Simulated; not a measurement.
# F11NaZr2Ag, r2SCAN: a self-consistent calculation at fixed positions

Program: an electronic-structure code (development build), plane waves with its own PAW datasets. The cell is strained, with displaced atoms. It was generated, and needn't be a real material.

## Input

Lengths are in Å, energies in eV and positions fractional. Keys for the starting density, mixing and convergence are left out.

```yaml
crystal:
  lattice:
    - [8.033886, -0.021016, 0.070098]
    - [-0.691282, 5.693098, 0.035189]
    - [-2.156062, -1.851073, 5.068161]
  atoms:
    - { symbol: F, position: [0.343015, 0.718469, 0.599511] }
    - { symbol: F, position: [0.658253, 0.267025, 0.402338] }
    - { symbol: F, position: [0.010539, 0.333354, 0.34157] }
    - { symbol: F, position: [0.983948, 0.650569, 0.662869] }
    - { symbol: Na, position: [0.988773, 0.990891, 0.999231] }
    - { symbol: F, position: [0.506294, 0.50648, 0.98541] }
    - { symbol: F, position: [0.313569, 0.232351, 0.512656] }
    - { symbol: F, position: [0.691864, 0.782999, 0.477234] }
    - { symbol: Zr, position: [0.230792, 0.505121, 0.73847] }
    - { symbol: Zr, position: [0.769893, 0.47469, 0.261382] }
    - { symbol: F, position: [0.136521, 0.243365, 0.875602] }
    - { symbol: F, position: [0.901869, 0.746665, 0.177481] }
    - { symbol: F, position: [0.729087, 0.200464, 0.946598] }
    - { symbol: F, position: [0.2779, 0.785113, 0.058809] }
    - { symbol: Ag, position: [0.497454, 0.015899, 0.526906] }
kpoints:
  mp_grid: { grid: [3, 4, 4], shift: [0.0, 0.5, 0.0] }
magnetization:
  spin_polarized: false
scf:
  occupations: { method: fermi_dirac }
  lower_state_search: "off"
hamiltonian:
  pseudopotentials: { kind: paw }
  xc: r2scan
basis:
  ecutwfc: 500
```

## Result

- Free energy: -26407.6237 eV per cell, -1760.5082 eV per atom (its zero depends on the PAW datasets)
- Energy extrapolated to zero smearing: -26407.5522 eV per cell
- Valence electrons: 129
- k-points at the start of the run: 24
- Spin: not polarised

Electrons near each atom are the smooth valence density's integral over a sphere (radii in Å: F 0.96, Na 1.40, Zr 1.40, Ag 1.40). The spheres may overlap, only waves up to 11 Å⁻¹ are summed, and the values aren't ionic charges.

| Atom | Electrons |
|---|---|
| F 1 | 6.78 |
| F 2 | 6.78 |
| F 3 | 6.78 |
| F 4 | 6.77 |
| Na 5 | 8.37 |
| F 6 | 6.76 |
| F 7 | 6.74 |
| F 8 | 6.70 |
| Zr 9 | 10.26 |
| Zr 10 | 10.30 |
| F 11 | 6.73 |
| F 12 | 6.74 |
| F 13 | 6.78 |
| F 14 | 6.75 |
| Ag 15 | 17.78 |

Long-wave Fourier components of the smooth valence density, as its integral over the cell times exp(-iG·r), in electrons:

| h k l | d, Å | Re | Im |
|---|---|---|---|
| 1 0 0 | 7.260 | -4.37 | -0.27 |
| 0 1 0 | 5.360 | -3.62 | -2.32 |
| 1 0 -1 | 5.338 | -2.33 | 3.89 |
| 0 0 1 | 5.100 | -13.4 | 1.57 |
| 1 -1 0 | 4.926 | -13.8 | -0.91 |
| 0 1 -1 | 4.533 | -4.51 | -0.23 |
| 1 1 -1 | 4.157 | 55.9 | 0.77 |
| 1 1 0 | 3.883 | -6.68 | 3.35 |
| 2 0 -1 | 3.788 | -9.34 | -2.78 |
| 2 0 0 | 3.630 | 1.83 | 2.01 |
| 1 -1 1 | 3.595 | 5.13 | 1.24 |
| 1 0 1 | 3.541 | 42.9 | -5.10 |
| 1 -1 -1 | 3.494 | 35.5 | 2.81 |
| 2 -1 0 | 3.419 | 35.9 | -2.11 |

This state isn't known to be the ground state.
